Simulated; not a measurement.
# Hg2Tl4S8, r2SCAN: a self-consistent calculation at fixed positions

Program: an electronic-structure code (development build), plane waves with its own PAW datasets. The cell is a known structure type with other elements put in, at an estimated volume, with no exact symmetry. It was generated, and needn't be a real material.

## Input

Lengths are in Å, energies in eV and positions fractional. Keys for the starting density, mixing and convergence are left out.

```yaml
crystal:
  lattice:
    - [0.06024997, 3.97443617, -0.0072012]
    - [6.48804014, -1.88207775, 0.04065826]
    - [-0.45656134, 2.00226044, -12.44004026]
  atoms:
    - { symbol: Hg, position: [0.934216, 0.019951, 0.986844] }
    - { symbol: Hg, position: [0.006285, 0.496299, 0.505276] }
    - { symbol: Tl, position: [0.247491, 0.108761, 0.640395] }
    - { symbol: Tl, position: [0.79019, 0.88902, 0.368427] }
    - { symbol: Tl, position: [0.374322, 0.605106, 0.857882] }
    - { symbol: Tl, position: [0.671368, 0.395115, 0.142627] }
    - { symbol: S, position: [0.719316, 0.346523, 0.940289] }
    - { symbol: S, position: [0.387137, 0.723886, 0.047211] }
    - { symbol: S, position: [0.941596, 0.82097, 0.826609] }
    - { symbol: S, position: [0.004863, 0.170168, 0.171192] }
    - { symbol: S, position: [0.648449, 0.759908, 0.540334] }
    - { symbol: S, position: [0.353432, 0.166789, 0.446827] }
    - { symbol: S, position: [0.890061, 0.440552, 0.687181] }
    - { symbol: S, position: [0.106077, 0.62853, 0.333205] }
kpoints:
  mp_grid: { grid: [5, 3, 2], shift: [0.5, 0.5, 0.5] }
magnetization:
  spin_polarized: false
scf:
  occupations: { method: fermi_dirac, width: 0.0229 }
  lower_state_search: "off"
hamiltonian:
  pseudopotentials: { kind: paw }
  xc: r2scan
basis:
  ecutwfc: 500
```

## Result

- Free energy: -80733.1796 eV per cell, -5766.6557 eV per atom (its zero depends on the PAW datasets)
- Energy extrapolated to zero smearing: -80733.1750 eV per cell
- Valence electrons: 140
- k-points at the start of the run: 15
- Spin: not polarised

Electrons near each atom are the smooth valence density's integral over a sphere (radii in Å: Hg 1.40, Tl 1.40, S 1.32). The spheres may overlap, only waves up to 11 Å⁻¹ are summed, and the values aren't ionic charges.

| Atom | Electrons |
|---|---|
| Hg 1 | 18.69 |
| Hg 2 | 18.78 |
| Tl 3 | 11.18 |
| Tl 4 | 11.38 |
| Tl 5 | 11.38 |
| Tl 6 | 11.29 |
| S 7 | 5.27 |
| S 8 | 5.28 |
| S 9 | 5.48 |
| S 10 | 5.36 |
| S 11 | 5.41 |
| S 12 | 5.27 |
| S 13 | 5.28 |
| S 14 | 5.40 |

Long-wave Fourier components of the smooth valence density, as its integral over the cell times exp(-iG·r), in electrons:

| h k l | d, Å | Re | Im |
|---|---|---|---|
| 0 0 1 | 12.433 | -0.66 | 3.01 |
| 0 1 0 | 6.509 | -5.02 | 0.97 |
| 0 0 2 | 6.217 | 31.9 | 3.85 |
| 0 1 -1 | 5.876 | 15.1 | -1.29 |
| 0 1 1 | 5.663 | 10.4 | -4.60 |
| 0 1 -2 | 4.600 | 26.5 | -4.12 |
| 0 1 2 | 4.398 | -20.8 | 3.18 |
| 0 0 3 | 4.144 | -2.41 | 2.33 |
| 1 0 0 | 3.794 | 25.0 | 8.88 |
| 1 0 1 | 3.784 | 6.33 | 8.11 |
| 1 -1 1 | 3.734 | 16.2 | 11.8 |
| 1 -1 0 | 3.715 | 7.03 | 5.42 |
| 0 1 -3 | 3.569 | 36.7 | -0.17 |
| 1 0 -1 | 3.492 | -19.9 | 9.04 |

This state isn't known to be the ground state.
